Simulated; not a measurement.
# F8Ag2Na2, a composed functional: a self-consistent calculation at fixed positions

Program: an electronic-structure code (development build), plane waves with its own PAW datasets. The cell is disordered. It was generated, and needn't be a real material.

## Input

Lengths are in Å, energies in eV and positions fractional. Keys for the starting density, mixing and convergence are left out.

```yaml
crystal:
  lattice:
    - [6.51556, -0.291711, -0.577847]
    - [-0.185287, 5.859949, 0.036567]
    - [1.152576, 0.321838, 4.615533]
  atoms:
    - { symbol: F, position: [0.395095, 0.853517, 0.588533] }
    - { symbol: F, position: [0.936392, 0.278972, 0.281301] }
    - { symbol: F, position: [0.14625, 0.679154, 0.009178] }
    - { symbol: F, position: [0.907214, 0.808524, 0.687314] }
    - { symbol: F, position: [0.908011, 0.494358, 0.996776] }
    - { symbol: F, position: [0.616159, 0.735664, 0.729973] }
    - { symbol: F, position: [0.771977, 0.108181, 0.731027] }
    - { symbol: F, position: [0.449348, 0.562362, 0.022969] }
    - { symbol: Ag, position: [0.145897, 0.526384, 0.538963] }
    - { symbol: Ag, position: [0.583594, 0.369119, 0.469668] }
    - { symbol: Na, position: [0.338583, 0.081877, 0.044755] }
    - { symbol: Na, position: [0.778711, 0.87287, 0.208014] }
kpoints:
  mp_grid: { grid: [3, 3, 4], shift: [0.0, 0.0, 0.0] }
magnetization:
  spin_polarized: false
scf:
  occupations: { method: fermi_dirac }
  lower_state_search: "off"
hamiltonian:
  pseudopotentials: { kind: paw }
  xc: { exchange: slater, correlation: pbe }
basis:
  ecutwfc: 420
```

## Result

- Free energy: -23979.3081 eV per cell, -1998.2757 eV per atom (its zero depends on the PAW datasets)
- Energy extrapolated to zero smearing: -23979.0789 eV per cell
- Valence electrons: 112
- k-points at the start of the run: 19
- Spin: not polarised

Electrons near each atom are the smooth valence density's integral over a sphere (radii in Å: F 0.96, Ag 1.40, Na 1.40). The spheres may overlap, only waves up to 11 Å⁻¹ are summed, and the values aren't ionic charges.

| Atom | Electrons |
|---|---|
| F 1 | 6.50 |
| F 2 | 6.50 |
| F 3 | 6.49 |
| F 4 | 6.47 |
| F 5 | 6.44 |
| F 6 | 6.44 |
| F 7 | 6.50 |
| F 8 | 6.48 |
| Ag 9 | 17.67 |
| Ag 10 | 17.70 |
| Na 11 | 8.10 |
| Na 12 | 8.17 |

Long-wave Fourier components of the smooth valence density, as the integral over the cell of the density times exp(-iG·r), in electrons:

| h k l | d, Å | Re | Im |
|---|---|---|---|
| 1 0 0 | 6.447 | -1.52 | 5.62 |
| 0 1 0 | 5.828 | -21.1 | 7.80 |
| 0 0 1 | 4.698 | -13.2 | 5.81 |
| 1 -1 0 | 4.525 | -11.9 | 4.65 |
| 1 1 0 | 4.146 | 1.66 | 14.9 |
| 1 0 1 | 4.119 | 5.14 | -4.96 |
| 0 1 1 | 3.807 | -0.73 | 9.97 |
| 1 0 -1 | 3.540 | 4.76 | -1.29 |
| 0 1 -1 | 3.525 | 25.0 | 6.10 |
| 1 1 1 | 3.384 | -14.0 | -12.9 |
| 1 -1 1 | 3.343 | 1.05 | -7.38 |
| 2 0 0 | 3.223 | 1.64 | -2.01 |
| 1 -1 -1 | 3.181 | 8.87 | -0.69 |
| 2 -1 0 | 2.932 | -16.6 | 30.8 |

This state isn't known to be the ground state.
